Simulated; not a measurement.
# YCl6LiCs2, PBE: a self-consistent calculation at fixed positions

Program: an electronic-structure code (development build), plane waves with its own PAW datasets. The cell is a slab in vacuum. It was generated, and needn't be a real material.

## Input

Lengths are in Å, energies in eV and positions fractional. Keys for the starting density, mixing and convergence are left out.

```yaml
crystal:
  lattice:
    - [7.400849, 0.0, 0.0]
    - [3.707349, -6.409476, 0.0]
    - [0.0, 0.0, 23.48572829]
  atoms:
    - { symbol: "Y", position: [0.28882, 0.319522, 0.59754663] }
    - { symbol: Cl, position: [0.278659, 0.797233, 0.40455556] }
    - { symbol: Cl, position: [0.803861, 0.280845, 0.40415997] }
    - { symbol: Cl, position: [0.957971, 0.467913, 0.53383963] }
    - { symbol: Cl, position: [0.460788, 0.950312, 0.53472823] }
    - { symbol: Cl, position: [0.458839, 0.471649, 0.53021589] }
    - { symbol: Cl, position: [0.788772, 0.800332, 0.40245337] }
    - { symbol: Li, position: [0.613505, 0.625901, 0.46679201] }
    - { symbol: Cs, position: [0.315133, 0.282274, 0.40434174] }
    - { symbol: Cs, position: [0.960587, 0.959648, 0.53675784] }
kpoints:
  mp_grid: { grid: [3, 3, 1], shift: [0.0, 0.0, 0.0] }
magnetization:
  spin_polarized: false
scf:
  occupations: { method: fermi_dirac }
hamiltonian:
  pseudopotentials: { kind: paw }
  xc: pbe
basis:
  ecutwfc: 420
efield:
  axis: 3
  dipole_correction: true
  amplitude: -0.058
```

## Result

- Free energy: -21885.4233 eV per cell, -2188.5423 eV per atom (its zero depends on the PAW datasets)
- Energy extrapolated to zero smearing: -21885.2842 eV per cell
- Valence electrons: 74
- k-points at the start of the run: 5
- Spin: not polarised

Electrons near each atom are the smooth valence density's integral over a sphere (radii in Å: Y 1.40, Cl 1.28, Li 1.40, Cs 1.40). The spheres may overlap, only waves up to 11 Å⁻¹ are summed, and the values aren't ionic charges.

| Atom | Electrons |
|---|---|
| Y 1 | 8.70 |
| Cl 2 | 6.09 |
| Cl 3 | 6.08 |
| Cl 4 | 6.19 |
| Cl 5 | 6.17 |
| Cl 6 | 6.20 |
| Cl 7 | 6.07 |
| Li 8 | 2.54 |
| Cs 9 | 6.68 |
| Cs 10 | 6.67 |

Long-wave Fourier components of the smooth valence density, as its integral over the cell times exp(-iG·r), in electrons:

| h k l | d, Å | Re | Im |
|---|---|---|---|
| 0 0 1 | 23.486 | -65.0 | -5.15 |
| 0 0 2 | 11.743 | 42.0 | 6.72 |
| 0 0 3 | 7.829 | -14.6 | -2.82 |
| 1 1 0 | 6.412 | -5.75 | 3.99 |
| 0 1 0 | 6.410 | -3.91 | -5.66 |
| 1 0 0 | 6.406 | -3.64 | -7.05 |
| 1 1 1 | 6.186 | 1.56 | -6.63 |
| 1 1 -1 | 6.186 | 7.37 | 1.11 |
| 0 1 1 | 6.183 | 7.58 | 1.99 |
| 0 1 -1 | 6.183 | -0.69 | 6.30 |
| 1 0 1 | 6.181 | 8.19 | 5.02 |
| 1 0 -1 | 6.181 | -1.73 | 5.90 |
| 0 0 4 | 5.871 | -7.12 | -5.60 |
| 1 1 2 | 5.628 | 3.38 | 5.89 |

This state isn't known to be the ground state.
